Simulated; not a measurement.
# Br8Pa2, PBE: a self-consistent calculation at fixed positions

Program: an electronic-structure code (development build), plane waves with its own PAW datasets. The cell is strained, with displaced atoms. It was generated, and needn't be a real material.

## Input

Lengths are in Å, energies in eV and positions fractional. Keys for the starting density, mixing and convergence are left out.

```yaml
crystal:
  lattice:
    - [-4.339254, 4.352929, 3.980967]
    - [4.260329, -4.317199, 3.85382]
    - [4.409057, 4.387002, -3.941344]
  atoms:
    - { symbol: Br, position: [0.377811, 0.828639, 0.576748] }
    - { symbol: Br, position: [0.777485, 0.711189, 0.424995] }
    - { symbol: Br, position: [0.752614, 0.811186, 0.935768] }
    - { symbol: Br, position: [0.834783, 0.386969, 0.088668] }
    - { symbol: Br, position: [0.643114, 0.218286, 0.449007] }
    - { symbol: Br, position: [0.179694, 0.629615, 0.950825] }
    - { symbol: Br, position: [0.253535, 0.192418, 0.075465] }
    - { symbol: Br, position: [0.19908, 0.261663, 0.549012] }
    - { symbol: Pa, position: [0.125301, 0.890011, 0.265741] }
    - { symbol: Pa, position: [0.881325, 0.164549, 0.771604] }
kpoints:
  mp_grid: { grid: [3, 3, 3], shift: [0.5, 0.0, 0.5] }
magnetization:
  spin_polarized: false
scf:
  occupations: { method: fermi_dirac }
  lower_state_search: "off"
hamiltonian:
  pseudopotentials: { kind: paw }
  xc: pbe
basis:
  ecutwfc: 420
```

## Result

- Free energy: -49574.1088 eV per cell, -4957.4109 eV per atom (its zero depends on the PAW datasets)
- Energy extrapolated to zero smearing: -49573.8185 eV per cell
- Valence electrons: 82
- k-points at the start of the run: 14
- Spin: not polarised

Electrons near each atom are the smooth valence density's integral over a sphere (radii in Å: Br 1.40, Pa 1.40). The spheres may overlap, only waves up to 11 Å⁻¹ are summed, and the values aren't ionic charges.

| Atom | Electrons |
|---|---|
| Br 1 | 6.16 |
| Br 2 | 6.08 |
| Br 3 | 6.15 |
| Br 4 | 6.24 |
| Br 5 | 6.16 |
| Br 6 | 6.23 |
| Br 7 | 6.16 |
| Br 8 | 6.20 |
| Pa 9 | 9.77 |
| Pa 10 | 9.74 |

Long-wave Fourier components of the smooth valence density, as its integral over the cell times exp(-iG·r), in electrons:

| h k l | d, Å | Re | Im |
|---|---|---|---|
| 0 0 1 | 6.204 | -0.06 | -1.73 |
| 1 -1 0 | 6.105 | -1.28 | -1.33 |
| 1 0 -1 | 5.871 | 15.7 | 1.50 |
| 1 0 0 | 5.860 | 14.1 | 0.23 |
| 0 1 -1 | 5.806 | -12.0 | 0.58 |
| 0 1 0 | 5.754 | 10.1 | -2.34 |
| 1 -1 1 | 4.369 | -20.6 | -0.39 |
| 1 -1 -1 | 4.334 | 19.6 | 5.61 |
| 1 1 -1 | 3.917 | -0.44 | 1.59 |
| 1 0 -2 | 3.517 | 1.61 | -2.55 |
| 0 1 -2 | 3.512 | 0.30 | -0.44 |
| 1 0 1 | 3.510 | 2.19 | -0.50 |
| 2 -1 0 | 3.499 | -1.64 | -0.68 |
| 2 -1 -1 | 3.492 | -1.12 | 1.81 |

This state isn't known to be the ground state.
